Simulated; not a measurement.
# Se8Ru4Pr4, r2SCAN +U: a self-consistent calculation at fixed positions

Program: an electronic-structure code (development build), plane waves with its own PAW datasets. The cell is a known structure type with other elements put in, at an estimated volume. It was generated, and needn't be a real material.

## Input

Lengths are in Å, energies in eV and positions fractional. Keys for the starting density, mixing and convergence are left out.

```yaml
crystal:
  lattice:
    - [6.694853, 0.0, 0.0]
    - [0.0, 7.430889, 0.0]
    - [-0.910381, 0.0, 7.034502]
  atoms:
    - { symbol: Se, position: [0.0969, 0.3898, 0.2794] }
    - { symbol: Se, position: [0.9031, 0.8898, 0.2206] }
    - { symbol: Se, position: [0.9031, 0.6102, 0.7206] }
    - { symbol: Se, position: [0.0969, 0.1102, 0.7794] }
    - { symbol: Se, position: [0.5819, 0.2743, 0.9996] }
    - { symbol: Se, position: [0.4181, 0.7743, 0.5004] }
    - { symbol: Se, position: [0.4181, 0.7257, 0.0004] }
    - { symbol: Se, position: [0.5819, 0.2257, 0.4996] }
    - { symbol: Ru, position: [0.0733, 0.6615, 0.0512] }
    - { symbol: Ru, position: [0.9267, 0.1615, 0.4488] }
    - { symbol: Ru, position: [0.9267, 0.3385, 0.9488] }
    - { symbol: Ru, position: [0.0733, 0.8385, 0.5512] }
    - { symbol: Pr, position: [0.30732, 0.04872, 0.19902] }
    - { symbol: Pr, position: [0.69268, 0.54872, 0.30098] }
    - { symbol: Pr, position: [0.69268, 0.95128, 0.80098] }
    - { symbol: Pr, position: [0.30732, 0.45128, 0.69902] }
kpoints:
  mp_grid: { grid: [3, 3, 3], shift: [0.0, 0.0, 0.5] }
magnetization:
  spin_polarized: false
scf:
  occupations: { method: fermi_dirac }
hamiltonian:
  pseudopotentials: { kind: paw }
  xc: r2scan
  hubbard:
    projectors: all-electron-ortho-atomic
    sites:
      - { species: Pr, l: f, u_eff: 2.64 }
      - { species: Ru, l: d, u_eff: 3.52 }
basis:
  ecutwfc: 500
```

## Result

- Free energy: -95179.1562 eV per cell, -5948.6973 eV per atom (its zero depends on the PAW datasets)
- Energy extrapolated to zero smearing: -95179.0458 eV per cell
- Valence electrons: 244
- k-points at the start of the run: 10
- Spin: not polarised

Electrons near each atom are the smooth valence density's integral over a sphere (radii in Å: Se 1.40, Ru 1.40, Pr 1.40). The spheres may overlap, only waves up to 11 Å⁻¹ are summed, and the values aren't ionic charges.

| Atom | Electrons |
|---|---|
| Se 1 | 15.29 |
| Se 2 | 15.29 |
| Se 3 | 15.29 |
| Se 4 | 15.29 |
| Se 5 | 15.30 |
| Se 6 | 15.30 |
| Se 7 | 15.30 |
| Se 8 | 15.30 |
| Ru 9 | 15.29 |
| Ru 10 | 15.29 |
| Ru 11 | 15.29 |
| Ru 12 | 15.29 |
| Pr 13 | 10.37 |
| Pr 14 | 10.37 |
| Pr 15 | 10.37 |
| Pr 16 | 10.37 |

Eigenvalues of the Hubbard occupation matrices (for one spin):

- Ru 9 4d: 0.50 0.62 0.84 0.85 0.94
- Ru 10 4d: 0.50 0.62 0.84 0.85 0.94
- Ru 11 4d: 0.50 0.62 0.84 0.85 0.94
- Ru 12 4d: 0.50 0.62 0.84 0.85 0.94
- Pr 13 4f: 0.01 0.01 0.01 0.02 0.02 0.04 0.98
- Pr 14 4f: 0.01 0.01 0.01 0.02 0.02 0.04 0.98
- Pr 15 4f: 0.01 0.01 0.01 0.02 0.02 0.04 0.98
- Pr 16 4f: 0.01 0.01 0.01 0.02 0.02 0.04 0.98

Long-wave Fourier components of the smooth valence density, as its integral over the cell times exp(-iG·r), in electrons:

| h k l | d, Å | Re | Im |
|---|---|---|---|
| 1 0 0 | 6.639 | 33.4 | 0.00 |
| 0 1 1 | 5.109 | -16.2 | 0.00 |
| 0 1 -1 | 5.109 | -16.2 | 0.00 |
| 1 1 0 | 4.951 | 16.4 | 0.00 |
| 1 -1 0 | 4.951 | -16.4 | 0.00 |
| 1 1 -1 | 4.245 | -11.1 | 0.00 |
| 1 -1 -1 | 4.245 | -11.1 | 0.00 |
| 1 1 1 | 3.878 | -12.0 | 0.00 |
| 1 -1 1 | 3.878 | -12.0 | 0.00 |
| 0 2 0 | 3.715 | -34.8 | 0.00 |
| 0 0 2 | 3.517 | 17.1 | 0.00 |
| 2 0 0 | 3.320 | 46.7 | 0.00 |
| 1 0 -2 | 3.288 | -22.5 | 0.00 |
| 0 2 1 | 3.285 | 18.9 | 0.00 |

This state isn't known to be the ground state.
